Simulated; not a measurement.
# O4IPrP2, a composed functional: a self-consistent calculation at fixed positions

Program: an electronic-structure code (development build), plane waves with its own PAW datasets. The cell is a known structure type with other elements put in, at an estimated volume. It was generated, and needn't be a real material.

## Input

Lengths are in Å, energies in eV and positions fractional. Keys for the starting density, mixing and convergence are left out.

```yaml
crystal:
  lattice:
    - [3.78171, 0.0, 0.0]
    - [0.0, 3.78171, 0.0]
    - [0.0, 0.0, 9.165098]
  atoms:
    - { symbol: O, position: [0.5, 0.0, 0.85] }
    - { symbol: O, position: [0.0, 0.5, 0.85] }
    - { symbol: O, position: [0.5, 0.0, 0.15] }
    - { symbol: O, position: [0.0, 0.5, 0.15] }
    - { symbol: I, position: [0.0, 0.0, 0.5] }
    - { symbol: Pr, position: [0.0, 0.0, 0.0] }
    - { symbol: P, position: [0.5, 0.5, 0.7365] }
    - { symbol: P, position: [0.5, 0.5, 0.2635] }
kpoints:
  mp_grid: { grid: [5, 5, 2], shift: [0.5, 0.5, 0.0] }
magnetization:
  spin_polarized: false
scf:
  occupations: { method: fermi_dirac }
  lower_state_search: "off"
hamiltonian:
  pseudopotentials: { kind: paw }
  xc: { exchange: pbe, correlation: lyp }
basis:
  ecutwfc: 420
```

## Result

- Free energy: -18223.0497 eV per cell, -2277.8812 eV per atom (its zero depends on the PAW datasets)
- Energy extrapolated to zero smearing: -18222.8269 eV per cell
- Valence electrons: 64
- k-points at the start of the run: 12
- Spin: not polarised

Electrons near each atom are the smooth valence density's integral over a sphere (radii in Å: O 0.95, I 1.40, Pr 1.40, P 1.39). The spheres may overlap, only waves up to 11 Å⁻¹ are summed, and the values aren't ionic charges.

| Atom | Electrons |
|---|---|
| O 1 | 5.62 |
| O 2 | 5.62 |
| O 3 | 5.62 |
| O 4 | 5.62 |
| I 5 | 15.05 |
| Pr 6 | 10.58 |
| P 7 | 3.97 |
| P 8 | 3.97 |

Long-wave Fourier components of the smooth valence density, as its integral over the cell times exp(-iG·r), in electrons:

| h k l | d, Å | Re | Im |
|---|---|---|---|
| 0 0 1 | 9.165 | 8.61 | 0.00 |
| 0 0 2 | 4.582 | 9.56 | 0.00 |
| 0 1 0 | 3.782 | 14.7 | 0.00 |
| 1 0 0 | 3.782 | 14.7 | 0.00 |
| 0 1 1 | 3.496 | -4.13 | 0.00 |
| 0 1 -1 | 3.496 | -4.13 | 0.00 |
| 1 0 1 | 3.496 | -4.13 | 0.00 |
| 1 0 -1 | 3.496 | -4.13 | 0.00 |
| 0 0 3 | 3.055 | -20.9 | 0.00 |
| 0 1 2 | 2.917 | 18.1 | 0.00 |
| 0 1 -2 | 2.917 | 18.1 | 0.00 |
| 1 0 2 | 2.917 | 18.1 | 0.00 |
| 1 0 -2 | 2.917 | 18.1 | 0.00 |
| 1 1 0 | 2.674 | -0.38 | 0.00 |

This state isn't known to be the ground state.
